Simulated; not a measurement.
# Ga3NbGe2Zr2S2, PBE: a self-consistent calculation at fixed positions

Program: an electronic-structure code (development build), plane waves with its own PAW datasets. The cell is a stack of two films. It was generated, and needn't be a real material.

## Input

Lengths are in Å, energies in eV and positions fractional. Keys for the starting density, mixing and convergence are left out.

```yaml
crystal:
  lattice:
    - [3.647946, -0.002328, 0.018123]
    - [0.002328, -3.903989, 0.131762]
    - [0.062083, -0.45136, 11.628884]
  atoms:
    - { symbol: Ga, position: [0.562292, 0.853134, 0.264912] }
    - { symbol: Ga, position: [0.143608, 0.859642, 0.086566] }
    - { symbol: Ga, position: [0.601312, 0.329806, 0.089924] }
    - { symbol: Nb, position: [0.143364, 0.268423, 0.256026] }
    - { symbol: Ge, position: [0.031638, 0.581527, 0.470415] }
    - { symbol: Ge, position: [0.605221, 0.124535, 0.480555] }
    - { symbol: Zr, position: [0.596637, 0.657735, 0.637793] }
    - { symbol: Zr, position: [0.130356, 0.1154, 0.895192] }
    - { symbol: S, position: [0.643058, 0.579627, 0.843161] }
    - { symbol: S, position: [0.178384, 0.063026, 0.694665] }
kpoints:
  mp_grid: { grid: [5, 5, 2], shift: [0.0, 0.0, 0.5] }
magnetization:
  spin_polarized: false
scf:
  occupations: { method: fermi_dirac }
  lower_state_search: "off"
hamiltonian:
  pseudopotentials: { kind: paw }
  xc: pbe
basis:
  ecutwfc: 420
```

## Result

- Free energy: -34664.4683 eV per cell, -3466.4468 eV per atom (its zero depends on the PAW datasets)
- Energy extrapolated to zero smearing: -34664.4027 eV per cell
- Valence electrons: 116
- k-points at the start of the run: 25
- Spin: not polarised

Electrons near each atom are the smooth valence density's integral over a sphere (radii in Å: Ga 1.40, Nb 1.40, Ge 1.40, Zr 1.40, S 1.32). The spheres may overlap, only waves up to 11 Å⁻¹ are summed, and the values aren't ionic charges.

| Atom | Electrons |
|---|---|
| Ga 1 | 12.58 |
| Ga 2 | 12.56 |
| Ga 3 | 12.34 |
| Nb 4 | 11.64 |
| Ge 5 | 13.25 |
| Ge 6 | 13.22 |
| Zr 7 | 10.50 |
| Zr 8 | 10.26 |
| S 9 | 5.58 |
| S 10 | 5.68 |

Long-wave Fourier components of the smooth valence density, as its integral over the cell times exp(-iG·r), in electrons:

| h k l | d, Å | Re | Im |
|---|---|---|---|
| 0 0 1 | 11.607 | -4.19 | -16.7 |
| 0 0 2 | 5.803 | 7.26 | -9.13 |
| 0 1 0 | 3.896 | 6.78 | -2.11 |
| 0 0 3 | 3.869 | -14.5 | -1.96 |
| 0 1 1 | 3.777 | 3.84 | -9.74 |
| 1 0 0 | 3.648 | -5.65 | -1.74 |
| 0 1 -1 | 3.615 | 9.36 | -1.07 |
| 1 0 1 | 3.490 | 0.96 | -7.85 |
| 1 0 -1 | 3.470 | 5.44 | -12.8 |
| 0 1 2 | 3.349 | 1.20 | -1.70 |
| 0 1 -2 | 3.131 | -9.67 | -6.22 |
| 1 0 2 | 3.103 | 8.35 | 13.3 |
| 1 0 -2 | 3.074 | 4.94 | -4.14 |
| 0 0 4 | 2.902 | 8.03 | -2.55 |

This state isn't known to be the ground state.
